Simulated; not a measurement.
# SOCNH4, revPBE: a self-consistent calculation at fixed positions

Program: an electronic-structure code (development build), plane waves with its own PAW datasets. The system is an isolated atom, molecule or cluster in a periodic box.

## Input

Lengths are in Å, energies in eV and positions fractional. Keys for the starting density, mixing and convergence are left out.

```yaml
crystal:
  lattice:
    - [10.98435, 0.0, 0.0]
    - [0.0, 13.082164, 0.0]
    - [0.0, 0.0, 11.059132]
  atoms:
    - { symbol: S, position: [0.403883228, 0.606253531, 0.44024271], spin: 0.0 }
    - { symbol: O, position: [0.419225138, 0.547683783, 0.580690554], spin: 0.0 }
    - { symbol: C, position: [0.515483286, 0.482329656, 0.576166166], spin: 1.0 }
    - { symbol: "N", position: [0.494539052, 0.38530615, 0.509097506], spin: 0.0 }
    - { symbol: H, position: [0.503580638, 0.660486414, 0.449279048], spin: 0.0 }
    - { symbol: H, position: [0.596116772, 0.522413585, 0.540307328], spin: 0.0 }
    - { symbol: H, position: [0.509468013, 0.406586605, 0.419309446], spin: 0.0 }
    - { symbol: H, position: [0.566543697, 0.339513586, 0.534025293], spin: 0.0 }
kpoints:
  mp_grid: { grid: [1, 1, 1], shift: [0.0, 0.0, 0.0] }
magnetization:
  spin_polarized: true
scf:
  occupations: { method: gaussian, width: 0.0176 }
hamiltonian:
  pseudopotentials: { kind: paw }
  xc: revpbe
basis:
  ecutwfc: 420
```

## Result

- Free energy: -2171.2071 eV per cell, -271.4009 eV per atom (its zero depends on the PAW datasets)
- Energy extrapolated to zero smearing: -2171.2071 eV per cell
- Valence electrons: 25
- k-points at the start of the run: 1
- Spin: collinear
- Total spin moment of the cell: about 1.0 μB

Electrons near each atom are the smooth valence density's integral over a sphere (radii in Å: S 1.32, O 0.95, C 1.06, N 1.02, H 0.66). The spheres may overlap, only waves up to 11 Å⁻¹ are summed, and the values aren't ionic charges. The spin moments are the program's own, from other spheres that don't overlap.

| Atom | Electrons | Spin moment, μB |
|---|---|---|
| S 1 | 5.72 | 0.02 |
| O 2 | 5.88 | -0.01 |
| C 3 | 4.59 | 0.17 |
| N 4 | 5.39 | 0.01 |
| H 5 | 0.81 | 0.00 |
| H 6 | 0.88 | 0.01 |
| H 7 | 0.91 | 0.02 |
| H 8 | 0.94 | 0.00 |

Long-wave Fourier components of the smooth valence density, as its integral over the cell times exp(-iG·r), in electrons:

| h k l | d, Å | Re | Im |
|---|---|---|---|
| 0 1 0 | 13.082 | -20.5 | 1.21 |
| 0 0 1 | 11.059 | -22.2 | 2.62 |
| 1 0 0 | 10.984 | -21.9 | -5.08 |
| 0 1 1 | 8.446 | 18.9 | -3.61 |
| 0 1 -1 | 8.446 | 17.2 | 2.20 |
| 1 1 0 | 8.412 | 20.8 | 3.87 |
| 1 -1 0 | 8.412 | 15.1 | 4.48 |
| 1 0 1 | 7.793 | 19.5 | 1.83 |
| 1 0 -1 | 7.793 | 19.6 | 6.83 |
| 1 1 1 | 6.695 | -19.2 | -1.12 |
| 1 1 -1 | 6.695 | -17.5 | -6.11 |
| 1 -1 1 | 6.695 | -12.9 | -0.56 |
| 1 -1 -1 | 6.695 | -13.9 | -6.41 |
| 0 2 0 | 6.541 | 10.3 | -2.10 |

This state isn't known to be the ground state.
